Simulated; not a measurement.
# Re, a composed functional: a self-consistent calculation at fixed positions

Program: an electronic-structure code (development build), plane waves with its own PAW datasets. The system is an isolated atom, molecule or cluster in a periodic box.

## Input

Lengths are in Å, energies in eV and positions fractional. Keys for the starting density, mixing and convergence are left out.

```yaml
crystal:
  lattice:
    - [8.349332, 0.0, 0.0]
    - [0.0, 8.689077, 0.0]
    - [0.0, 0.0, 8.903079]
  atoms:
    - { symbol: Re, position: [0.5, 0.5, 0.5], spin: 3.0 }
kpoints:
  mp_grid: { grid: [1, 1, 1], shift: [0.0, 0.0, 0.0] }
magnetization:
  spin_polarized: true
scf:
  occupations: { method: gaussian, width: 0.0671 }
  lower_state_search: "off"
hamiltonian:
  pseudopotentials: { kind: paw }
  xc: { exchange: r2scan, correlation: pbesol }
basis:
  ecutwfc: 500
```

## Result

- Free energy: -10885.7109 eV per cell, -10885.7109 eV per atom (its zero depends on the PAW datasets)
- Valence electrons: 15
- Spin: collinear
- Total spin moment of the cell: about -5.0 μB

Electrons near each atom are the smooth valence density's integral over a sphere (radii in Å: Re 1.40). The spheres may overlap, only waves up to 11 Å⁻¹ are summed, and the values aren't ionic charges. The spin moments are the program's own, from other spheres that don't overlap.

| Atom | Electrons | Spin moment, μB |
|---|---|---|
| Re 1 | 12.93 | -5.01 |

Long-wave Fourier components of the smooth valence density, as its integral over the cell times exp(-iG·r), in electrons:

| h k l | d, Å | Re | Im |
|---|---|---|---|
| 0 0 1 | 8.903 | -13.8 | 0.00 |
| 0 1 0 | 8.689 | -13.7 | 0.00 |
| 1 0 0 | 8.349 | -13.6 | 0.00 |
| 0 1 1 | 6.218 | 12.7 | 0.00 |
| 0 1 -1 | 6.218 | 12.7 | 0.00 |
| 1 0 1 | 6.090 | 12.6 | 0.00 |
| 1 0 -1 | 6.090 | 12.6 | 0.00 |
| 1 1 0 | 6.020 | 12.6 | 0.00 |
| 1 -1 0 | 6.020 | 12.6 | 0.00 |
| 1 1 1 | 4.987 | -11.7 | 0.00 |
| 1 1 -1 | 4.987 | -11.7 | 0.00 |
| 1 -1 1 | 4.987 | -11.7 | 0.00 |
| 1 -1 -1 | 4.987 | -11.7 | 0.00 |
| 0 0 2 | 4.452 | 11.1 | 0.00 |

This state isn't known to be the ground state.
